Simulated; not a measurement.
# In2Lu6Ru2, PBE: a self-consistent calculation at fixed positions

Program: an electronic-structure code (development build), plane waves with its own PAW datasets. The cell is disordered. It was generated, and needn't be a real material.

## Input

Lengths are in Å, energies in eV and positions fractional. Keys for the starting density, mixing and convergence are left out.

```yaml
crystal:
  lattice:
    - [6.069913, -0.372638, -1.570659]
    - [1.132492, 6.430162, 0.296004]
    - [4.01153, -0.879975, 4.975]
  atoms:
    - { symbol: In, position: [0.970286, 0.408432, 0.173458] }
    - { symbol: In, position: [0.049476, 0.063611, 0.952053] }
    - { symbol: Lu, position: [0.647278, 0.122439, 0.405967] }
    - { symbol: Lu, position: [0.767887, 0.540328, 0.639871] }
    - { symbol: Lu, position: [0.300574, 0.731067, 0.636081] }
    - { symbol: Lu, position: [0.154441, 0.771844, 0.232719] }
    - { symbol: Lu, position: [0.454029, 0.33226, 0.079314] }
    - { symbol: Lu, position: [0.690115, 0.743294, 0.102293] }
    - { symbol: Ru, position: [0.155603, 0.239658, 0.56173] }
    - { symbol: Ru, position: [0.867007, 0.951665, 0.681867] }
kpoints:
  mp_grid: { grid: [3, 3, 3], shift: [0.5, 0.5, 0.0] }
magnetization:
  spin_polarized: false
scf:
  occupations: { method: fermi_dirac }
  lower_state_search: "off"
hamiltonian:
  pseudopotentials: { kind: paw }
  xc: pbe
basis:
  ecutwfc: 420
```

## Result

- Free energy: -111344.6214 eV per cell, -11134.4621 eV per atom (its zero depends on the PAW datasets)
- Energy extrapolated to zero smearing: -111344.4747 eV per cell
- Valence electrons: 208
- k-points at the start of the run: 14
- Spin: not polarised

Electrons near each atom are the smooth valence density's integral over a sphere (radii in Å: In 1.40, Lu 1.40, Ru 1.40). The spheres may overlap, only waves up to 11 Å⁻¹ are summed, and the values aren't ionic charges.

| Atom | Electrons |
|---|---|
| In 1 | 11.88 |
| In 2 | 11.92 |
| Lu 3 | 23.03 |
| Lu 4 | 23.04 |
| Lu 5 | 22.90 |
| Lu 6 | 23.04 |
| Lu 7 | 22.91 |
| Lu 8 | 23.06 |
| Ru 9 | 14.99 |
| Ru 10 | 15.19 |

Long-wave Fourier components of the smooth valence density, as its integral over the cell times exp(-iG·r), in electrons:

| h k l | d, Å | Re | Im |
|---|---|---|---|
| 0 1 0 | 6.500 | -1.90 | 17.3 |
| 0 0 1 | 5.862 | -10.6 | -13.1 |
| 1 0 0 | 5.680 | 3.75 | 12.1 |
| 1 0 1 | 5.343 | -8.02 | 9.62 |
| 1 1 0 | 4.516 | 15.2 | 8.52 |
| 0 1 -1 | 4.433 | -2.57 | 3.57 |
| 0 1 1 | 4.278 | -13.6 | 0.60 |
| 1 1 1 | 4.266 | 22.3 | 11.0 |
| 1 -1 0 | 4.073 | 5.14 | -12.2 |
| 1 -1 1 | 4.002 | 32.9 | 10.4 |
| 1 0 -1 | 3.427 | -3.47 | -11.3 |
| 0 2 0 | 3.250 | -38.3 | -5.87 |
| 1 0 2 | 3.207 | -24.8 | 7.33 |
| 1 1 -1 | 3.141 | -35.5 | -3.70 |

This state isn't known to be the ground state.
